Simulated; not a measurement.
# N4O4S6, a composed functional: a self-consistent calculation at fixed positions

Program: an electronic-structure code (development build), plane waves with its own PAW datasets. The cell is a known structure type with other elements put in, at an estimated volume, with no exact symmetry. It was generated, and needn't be a real material.

## Input

Lengths are in Å, energies in eV and positions fractional. Keys for the starting density, mixing and convergence are left out.

```yaml
crystal:
  lattice:
    - [-6.90738013, -0.01438195, -0.01387404]
    - [-0.0095883, -4.64102394, 0.00519083]
    - [-0.99513254, 2.3090632, 8.65359909]
  atoms:
    - { symbol: "N", position: [0.879084, 0.214256, 0.310916] }
    - { symbol: "N", position: [0.609288, 0.870338, 0.685592] }
    - { symbol: "N", position: [0.104185, 0.809887, 0.68234] }
    - { symbol: "N", position: [0.363457, 0.098895, 0.315203] }
    - { symbol: O, position: [0.810504, 0.709299, 0.133873] }
    - { symbol: O, position: [0.668469, 0.560411, 0.879417] }
    - { symbol: O, position: [0.187558, 0.301064, 0.865568] }
    - { symbol: O, position: [0.329535, 0.445569, 0.147785] }
    - { symbol: S, position: [0.760407, 0.825813, 0.99379] }
    - { symbol: S, position: [0.251734, 0.121646, 0.01419] }
    - { symbol: S, position: [0.862298, 0.891138, 0.322025] }
    - { symbol: S, position: [0.623312, 0.558362, 0.69828] }
    - { symbol: S, position: [0.125384, 0.110468, 0.667414] }
    - { symbol: S, position: [0.369845, 0.470411, 0.298318] }
kpoints:
  mp_grid: { grid: [3, 4, 2], shift: [0.5, 0.0, 0.0] }
magnetization:
  spin_polarized: false
scf:
  occupations: { method: fermi_dirac }
  lower_state_search: "off"
hamiltonian:
  pseudopotentials: { kind: paw }
  xc: { exchange: rpw86, correlation: pbe }
basis:
  ecutwfc: 420
```

## Result

- Free energy: -9326.5780 eV per cell, -666.1841 eV per atom (its zero depends on the PAW datasets)
- Energy extrapolated to zero smearing: -9326.5568 eV per cell
- Valence electrons: 80
- k-points at the start of the run: 14
- Spin: not polarised

Electrons near each atom are the smooth valence density's integral over a sphere (radii in Å: N 1.02, O 0.95, S 1.32). The spheres may overlap, only waves up to 11 Å⁻¹ are summed, and the values aren't ionic charges.

| Atom | Electrons |
|---|---|
| N 1 | 4.86 |
| N 2 | 4.97 |
| N 3 | 5.03 |
| N 4 | 4.55 |
| O 5 | 5.87 |
| O 6 | 5.91 |
| O 7 | 5.57 |
| O 8 | 6.07 |
| S 9 | 6.65 |
| S 10 | 5.31 |
| S 11 | 6.09 |
| S 12 | 6.44 |
| S 13 | 6.20 |
| S 14 | 6.95 |

Long-wave Fourier components of the smooth valence density, as its integral over the cell times exp(-iG·r), in electrons:

| h k l | d, Å | Re | Im |
|---|---|---|---|
| 0 0 1 | 8.658 | 10.2 | -1.19 |
| 1 0 0 | 6.863 | -0.79 | -0.12 |
| 1 0 1 | 5.700 | -2.27 | 0.93 |
| 1 0 -1 | 5.106 | -0.73 | 0.83 |
| 0 1 0 | 4.485 | -0.59 | 2.02 |
| 0 1 -1 | 4.480 | -1.91 | 0.51 |
| 0 0 2 | 4.329 | -16.4 | -0.65 |
| 1 0 2 | 3.863 | 0.25 | 0.94 |
| 1 1 0 | 3.813 | -11.2 | -2.17 |
| 1 -1 1 | 3.796 | 15.1 | -0.44 |
| 1 1 -1 | 3.709 | -25.3 | 0.15 |
| 1 -1 0 | 3.699 | 28.0 | -0.06 |
| 0 1 1 | 3.621 | -12.9 | 0.89 |
| 0 1 -2 | 3.613 | -10.2 | 1.55 |

This state isn't known to be the ground state.
